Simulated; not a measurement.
# Cu2H2, revPBE: a self-consistent calculation at fixed positions

Program: an electronic-structure code (development build), plane waves with its own PAW datasets. The cell matches entry 9008866 of the Crystallography Open Database, at 0.979 times its volume per atom.

## Input

Lengths are in Å, energies in eV and positions fractional. Keys for the starting density, mixing and convergence are left out.

```yaml
crystal:
  lattice:
    - [2.87210689, 0.0, 0.0]
    - [-1.43605345, 2.48731605, 0.0]
    - [0.0, 0.0, 4.58067792]
  atoms:
    - { symbol: Cu, position: [0.33333, 0.66667, 0.0], spin: 1, spin_axis: [0.88059, 0.46642, 0.08367] }
    - { symbol: Cu, position: [0.66666, 0.33333, 0.5], spin: 1, spin_axis: [-0.60266, 0.25126, -0.75741] }
    - { symbol: H, position: [0.33333, 0.66667, 0.385] }
    - { symbol: H, position: [0.66666, 0.33333, 0.885] }
kpoints:
  mp_grid: { grid: [7, 7, 4], shift: [0.0, 0.0, 0.5] }
magnetization:
  noncollinear: true
  spin_orbit: false
scf:
  occupations: { method: fermi_dirac }
hamiltonian:
  pseudopotentials: { kind: paw }
  xc: revpbe
basis:
  ecutwfc: 420
```

## Result

- Free energy: -13289.0226 eV per cell, -3322.2557 eV per atom (its zero depends on the PAW datasets)
- Energy extrapolated to zero smearing: -13289.0226 eV per cell
- Valence electrons: 40
- k-points at the start of the run: 16
- Spin: spinor wavefunctions, with every site's spin moment under 0.01 μB

Electrons near each atom are the smooth valence density's integral over a sphere (radii in Å: Cu 1.40, H 0.66). The spheres may overlap, only waves up to 11 Å⁻¹ are summed, and the values aren't ionic charges.

| Atom | Electrons |
|---|---|
| Cu 1 | 18.61 |
| Cu 2 | 18.61 |
| H 3 | 0.73 |
| H 4 | 0.73 |

Long-wave Fourier components of the smooth valence density, as its integral over the cell times exp(-iG·r), in electrons:

| h k l | d, Å | Re | Im |
|---|---|---|---|
| 0 1 0 | 2.487 | -13.8 | 0.00 |
| 1 0 0 | 2.487 | -13.8 | 0.00 |
| 1 -1 0 | 2.487 | -13.8 | 0.00 |
| 0 0 2 | 2.290 | 25.2 | 1.03 |
| 0 1 1 | 2.186 | 0.57 | 20.4 |
| 0 1 -1 | 2.186 | -0.57 | 20.4 |
| 1 0 1 | 2.186 | -0.57 | -20.4 |
| 1 0 -1 | 2.186 | 0.57 | -20.4 |
| 1 -1 1 | 2.186 | 0.57 | 20.4 |
| 1 -1 -1 | 2.186 | -0.57 | 20.4 |
| 0 1 2 | 1.685 | -9.84 | -0.32 |
| 0 1 -2 | 1.685 | -9.84 | 0.32 |
| 1 -1 2 | 1.685 | -9.84 | -0.32 |
| 1 -1 -2 | 1.685 | -9.84 | 0.32 |

This state isn't known to be the ground state.
